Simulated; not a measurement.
# K2ScF6Be, a composed functional: a self-consistent calculation at fixed positions

Program: an electronic-structure code (development build), plane waves with its own PAW datasets. The cell is a slab in vacuum. It was generated, and needn't be a real material.

## Input

Lengths are in Å, energies in eV and positions fractional. Keys for the starting density, mixing and convergence are left out.

```yaml
crystal:
  lattice:
    - [5.357069, 0.0, 0.0]
    - [-2.665074, -4.944434, 0.0]
    - [0.0, 0.0, 14.397098]
  atoms:
    - { symbol: K, position: [0.700272, 0.282096, 0.04545] }
    - { symbol: K, position: [0.000809, 0.915419, 0.210145] }
    - { symbol: Sc, position: [0.654982, 0.22949, 0.296107] }
    - { symbol: F, position: [0.18532, 0.805674, 0.035933] }
    - { symbol: F, position: [0.187323, 0.261953, 0.036469] }
    - { symbol: F, position: [0.500446, 0.400674, 0.217885] }
    - { symbol: F, position: [0.51795, 0.935201, 0.218701] }
    - { symbol: F, position: [0.980296, 0.410568, 0.215357] }
    - { symbol: F, position: [0.72391, 0.799018, 0.038416] }
    - { symbol: Be, position: [0.349012, 0.611893, 0.129178] }
kpoints:
  mp_grid: { grid: [4, 4, 1], shift: [0.0, 0.5, 0.0] }
magnetization:
  spin_polarized: false
scf:
  occupations: { method: fermi_dirac }
  lower_state_search: "off"
hamiltonian:
  pseudopotentials: { kind: paw }
  xc: { exchange: { pbe: 0.16, rpbe: 0.84 }, correlation: lyp }
basis:
  ecutwfc: 420
```

## Result

- Free energy: -10191.3049 eV per cell, -1019.1305 eV per atom (its zero depends on the PAW datasets)
- Energy extrapolated to zero smearing: -10191.2176 eV per cell
- Valence electrons: 73
- k-points at the start of the run: 8
- Spin: not polarised

Electrons near each atom are the smooth valence density's integral over a sphere (radii in Å: K 1.40, Sc 1.40, F 0.96, Be 1.31). The spheres may overlap, only waves up to 11 Å⁻¹ are summed, and the values aren't ionic charges.

| Atom | Electrons |
|---|---|
| K 1 | 7.84 |
| K 2 | 7.86 |
| Sc 3 | 10.24 |
| F 4 | 6.58 |
| F 5 | 6.60 |
| F 6 | 6.73 |
| F 7 | 6.76 |
| F 8 | 6.73 |
| F 9 | 6.59 |
| Be 10 | 1.17 |

Long-wave Fourier components of the smooth valence density, as its integral over the cell times exp(-iG·r), in electrons:

| h k l | d, Å | Re | Im |
|---|---|---|---|
| 0 0 1 | 14.397 | 33.6 | -47.2 |
| 0 0 2 | 7.199 | -8.18 | -21.5 |
| 0 1 0 | 4.944 | 3.88 | -9.79 |
| 0 0 3 | 4.799 | 9.38 | 7.65 |
| 1 0 0 | 4.716 | -2.81 | 8.34 |
| 1 -1 0 | 4.705 | -6.68 | -5.97 |
| 0 1 1 | 4.676 | -7.25 | -0.11 |
| 0 1 -1 | 4.676 | 11.1 | 3.91 |
| 1 0 1 | 4.481 | 11.3 | 2.77 |
| 1 0 -1 | 4.481 | -4.60 | -5.56 |
| 1 -1 1 | 4.472 | -1.45 | 6.83 |
| 1 -1 -1 | 4.472 | 7.85 | -7.88 |
| 0 1 2 | 4.076 | 4.10 | 6.95 |
| 0 1 -2 | 4.076 | -2.74 | 7.92 |

This state isn't known to be the ground state.
